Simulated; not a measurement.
# Ho2Co6B4, r2SCAN +U: a self-consistent calculation at fixed positions

Program: an electronic-structure code (development build), plane waves with its own PAW datasets. The cell matches entry 1510619 of the Crystallography Open Database, at 0.980 times its volume per atom.

## Input

Lengths are in Å, energies in eV and positions fractional. Keys for the starting density, mixing and convergence are left out.

```yaml
crystal:
  lattice:
    - [2.49189213, 4.31608827, 0.0]
    - [7.4756764, -4.31608827, 0.0]
    - [0.0, 0.0, 3.00238737]
  atoms:
    - { symbol: Ho, position: [0.0, 0.0, 0.0], spin: 4.0 }
    - { symbol: Ho, position: [0.5, 0.5, 0.0], spin: 4.0 }
    - { symbol: Co, position: [0.25, 0.25, 0.5], spin: 3.0 }
    - { symbol: Co, position: [0.75, 0.75, 0.5], spin: 3.0 }
    - { symbol: Co, position: [0.0, 0.5, 0.5], spin: 3.0 }
    - { symbol: Co, position: [0.5, 0.0, 0.5], spin: 3.0 }
    - { symbol: Co, position: [0.25, 0.75, 0.5], spin: 3.0 }
    - { symbol: Co, position: [0.75, 0.25, 0.5], spin: 3.0 }
    - { symbol: B, position: [0.0, 0.3333, 0.0] }
    - { symbol: B, position: [0.5, 0.8333, 0.0] }
    - { symbol: B, position: [0.49995, 0.16665, 0.0] }
    - { symbol: B, position: [0.99995, 0.66665, 0.0] }
kpoints:
  mp_grid: { grid: [4, 2, 6], shift: [0.0, 0.0, 0.5] }
magnetization:
  spin_polarized: true
scf:
  occupations: { method: fermi_dirac, width: 0.0475 }
  lower_state_search: full
hamiltonian:
  pseudopotentials: { kind: paw }
  xc: r2scan
  hubbard:
    projectors: all-electron-ortho-atomic
    sites:
      - { species: Co, l: d, u_eff: 5.01 }
      - { species: Ho, l: f, u_eff: 3.43 }
basis:
  ecutwfc: 500
```

## Result

- Free energy: -54066.0850 eV per cell, -4505.5071 eV per atom (its zero depends on the PAW datasets)
- Energy extrapolated to zero smearing: -54066.0741 eV per cell
- Valence electrons: 156
- k-points at the start of the run: 24 (the crystal's symmetry wasn't imposed)
- Spin: collinear
- Total spin moment of the cell: about 5.5 μB

Electrons near each atom are the smooth valence density's integral over a sphere (radii in Å: Ho 1.40, Co 1.39, B 1.15). The spheres may overlap, only waves up to 11 Å⁻¹ are summed, and the values aren't ionic charges. The spin moments are the program's own, from other spheres that don't overlap.

| Atom | Electrons | Spin moment, μB |
|---|---|---|
| Ho 1 | 18.96 | 4.17 |
| Ho 2 | 18.96 | 4.17 |
| Co 3 | 17.39 | -1.64 |
| Co 4 | 17.39 | -1.64 |
| Co 5 | 17.40 | 1.64 |
| Co 6 | 17.40 | 1.64 |
| Co 7 | 17.40 | -1.64 |
| Co 8 | 17.40 | -1.64 |
| B 9 | 3.10 | 0.03 |
| B 10 | 3.10 | 0.03 |
| B 11 | 3.10 | 0.03 |
| B 12 | 3.10 | 0.03 |

Long-wave Fourier components of the smooth valence density, as its integral over the cell times exp(-iG·r), in electrons:

| h k l | d, Å | Re | Im |
|---|---|---|---|
| 1 -1 0 | 4.316 | -0.31 | 0.00 |
| 0 2 0 | 4.316 | -0.26 | 0.00 |
| 1 1 0 | 4.316 | -0.29 | 0.00 |
| 0 0 1 | 3.002 | -43.2 | 0.00 |
| 1 -3 0 | 2.492 | 4.22 | 0.00 |
| 2 0 0 | 2.492 | 4.18 | 0.00 |
| 1 3 0 | 2.492 | 4.24 | 0.00 |
| 1 -1 1 | 2.465 | 43.5 | 0.00 |
| 1 -1 -1 | 2.465 | 43.4 | 0.00 |
| 0 2 1 | 2.465 | 43.5 | 0.00 |
| 0 2 -1 | 2.465 | 43.5 | 0.00 |
| 1 1 1 | 2.465 | 43.4 | 0.00 |
| 1 1 -1 | 2.465 | 43.4 | 0.00 |
| 2 -2 0 | 2.158 | 79.9 | 0.00 |

This state isn't known to be the ground state. An open f shell has many self-consistent states, and a run often ends in a higher one.
